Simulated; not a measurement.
# Pd4Ce2In2, a composed functional: a self-consistent calculation at fixed positions

Program: an electronic-structure code (development build), plane waves with its own PAW datasets. The cell is disordered. It was generated, and needn't be a real material.

## Input

Lengths are in Å, energies in eV and positions fractional. Keys for the starting density, mixing and convergence are left out.

```yaml
crystal:
  lattice:
    - [6.080559, -0.805685, 0.507001]
    - [0.669463, 5.226665, 0.842303]
    - [-0.406743, 0.210807, 5.809237]
  atoms:
    - { symbol: Pd, position: [0.303895, 0.3064, 0.686656] }
    - { symbol: Pd, position: [0.229776, 0.477274, 0.238113] }
    - { symbol: Pd, position: [0.106472, 0.070599, 0.071656] }
    - { symbol: Pd, position: [0.014792, 0.781677, 0.757546] }
    - { symbol: Ce, position: [0.813475, 0.306474, 0.642726] }
    - { symbol: Ce, position: [0.502735, 0.780658, 0.799554] }
    - { symbol: In, position: [0.832552, 0.685705, 0.187855] }
    - { symbol: In, position: [0.594554, 0.097767, 0.245764] }
kpoints:
  mp_grid: { grid: [3, 4, 3], shift: [0.5, 0.0, 0.0] }
magnetization:
  spin_polarized: false
scf:
  occupations: { method: fermi_dirac, width: 0.026 }
  lower_state_search: "off"
hamiltonian:
  pseudopotentials: { kind: paw }
  xc: { exchange: b88, correlation: vwn5 }
basis:
  ecutwfc: 420
```

## Result

- Free energy: -52855.2154 eV per cell, -6606.9019 eV per atom (its zero depends on the PAW datasets)
- Energy extrapolated to zero smearing: -52855.1939 eV per cell
- Valence electrons: 122
- k-points at the start of the run: 19
- Spin: not polarised

Electrons near each atom are the smooth valence density's integral over a sphere (radii in Å: Pd 1.40, Ce 1.40, In 1.40). The spheres may overlap, only waves up to 11 Å⁻¹ are summed, and the values aren't ionic charges.

| Atom | Electrons |
|---|---|
| Pd 1 | 17.31 |
| Pd 2 | 17.23 |
| Pd 3 | 17.31 |
| Pd 4 | 17.32 |
| Ce 5 | 9.43 |
| Ce 6 | 9.42 |
| In 7 | 11.72 |
| In 8 | 11.54 |

Long-wave Fourier components of the smooth valence density, as its integral over the cell times exp(-iG·r), in electrons:

| h k l | d, Å | Re | Im |
|---|---|---|---|
| 1 0 0 | 6.154 | 16.1 | -18.1 |
| 0 0 1 | 5.728 | 11.7 | 2.10 |
| 0 1 0 | 5.245 | -0.45 | -4.21 |
| 0 1 1 | 4.280 | 8.35 | 11.7 |
| 1 0 1 | 4.207 | 14.1 | -2.53 |
| 1 0 -1 | 4.178 | 6.91 | -6.75 |
| 1 1 0 | 4.006 | -13.4 | 22.1 |
| 1 -1 0 | 3.978 | 17.8 | -3.59 |
| 0 1 -1 | 3.556 | 16.8 | 6.47 |
| 1 1 1 | 3.532 | 7.28 | -2.52 |
| 1 -1 -1 | 3.496 | -0.85 | -9.32 |
| 1 1 -1 | 3.080 | -0.62 | -17.6 |
| 1 -1 1 | 3.078 | 22.2 | 2.86 |
| 2 0 0 | 3.077 | -6.01 | -6.64 |

This state isn't known to be the ground state.
